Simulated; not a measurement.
# Pd3La, HSE06: a self-consistent calculation at fixed positions

Program: an electronic-structure code (development build), plane waves with its own PAW datasets. The cell is a known structure type with other elements put in, then strained and with its atoms displaced. It was generated, and needn't be a real material.

## Input

Lengths are in Å, energies in eV and positions fractional. Keys for the starting density, mixing and convergence are left out.

```yaml
crystal:
  lattice:
    - [4.040383, -0.038865, -0.041955]
    - [-0.038865, 4.095056, -0.007917]
    - [-0.041955, -0.007917, 4.145953]
  atoms:
    - { symbol: Pd, position: [0.989668, 0.505829, 0.494657], spin: 1.0 }
    - { symbol: Pd, position: [0.491894, 0.997301, 0.503009], spin: 1.0 }
    - { symbol: Pd, position: [0.539998, 0.48249, 0.979297], spin: 1.0 }
    - { symbol: La, position: [0.011426, 0.013898, 0.977954], spin: 0.0 }
kpoints:
  mp_grid: { grid: [3, 3, 3], shift: [0, 0, 0] }
magnetization:
  spin_polarized: true
scf:
  occupations: { method: fermi_dirac }
hamiltonian:
  pseudopotentials: { kind: paw }
  xc: hse06
basis:
  ecutwfc: 420
```

## Result

The hybrid ran on the mesh above. Its free energy and density were then corrected to a 5×5×4 mesh, by adding the change that a PBE run showed between the two meshes.

- Free energy: -27183.8296 eV per cell, -6795.9574 eV per atom (its zero depends on the PAW datasets)
- Valence electrons: 65
- k-points at the start of the run: 14
- Spin: collinear, with every site's spin moment under 0.01 μB

Electrons near each atom are the smooth valence density's integral over a sphere (radii in Å: Pd 1.40, La 1.40). The spheres may overlap, only waves up to 11 Å⁻¹ are summed, and the values aren't ionic charges.

| Atom | Electrons |
|---|---|
| Pd 1 | 17.47 |
| Pd 2 | 17.48 |
| Pd 3 | 17.50 |
| La 4 | 8.47 |

Long-wave Fourier components of the smooth valence density, as its integral over the cell times exp(-iG·r), in electrons:

| h k l | d, Å | Re | Im |
|---|---|---|---|
| 0 0 1 | 4.145 | -8.23 | 2.51 |
| 0 1 0 | 4.095 | -7.99 | -1.34 |
| 1 0 0 | 4.039 | -7.64 | 3.27 |
| 1 0 -1 | 2.923 | -6.92 | 3.93 |
| 0 1 -1 | 2.919 | -7.75 | -1.86 |
| 0 1 1 | 2.907 | -7.30 | -2.53 |
| 1 -1 0 | 2.903 | -8.30 | -5.53 |
| 1 0 1 | 2.864 | -7.45 | 0.89 |
| 1 1 0 | 2.848 | -7.70 | -3.24 |
| 1 -1 -1 | 2.392 | 29.5 | -3.60 |
| 1 1 -1 | 2.367 | 29.8 | -2.42 |
| 1 -1 1 | 2.365 | 29.9 | -0.40 |
| 1 1 1 | 2.329 | 29.6 | 0.85 |
| 0 0 2 | 2.073 | 24.7 | 2.66 |

This state isn't known to be the ground state.
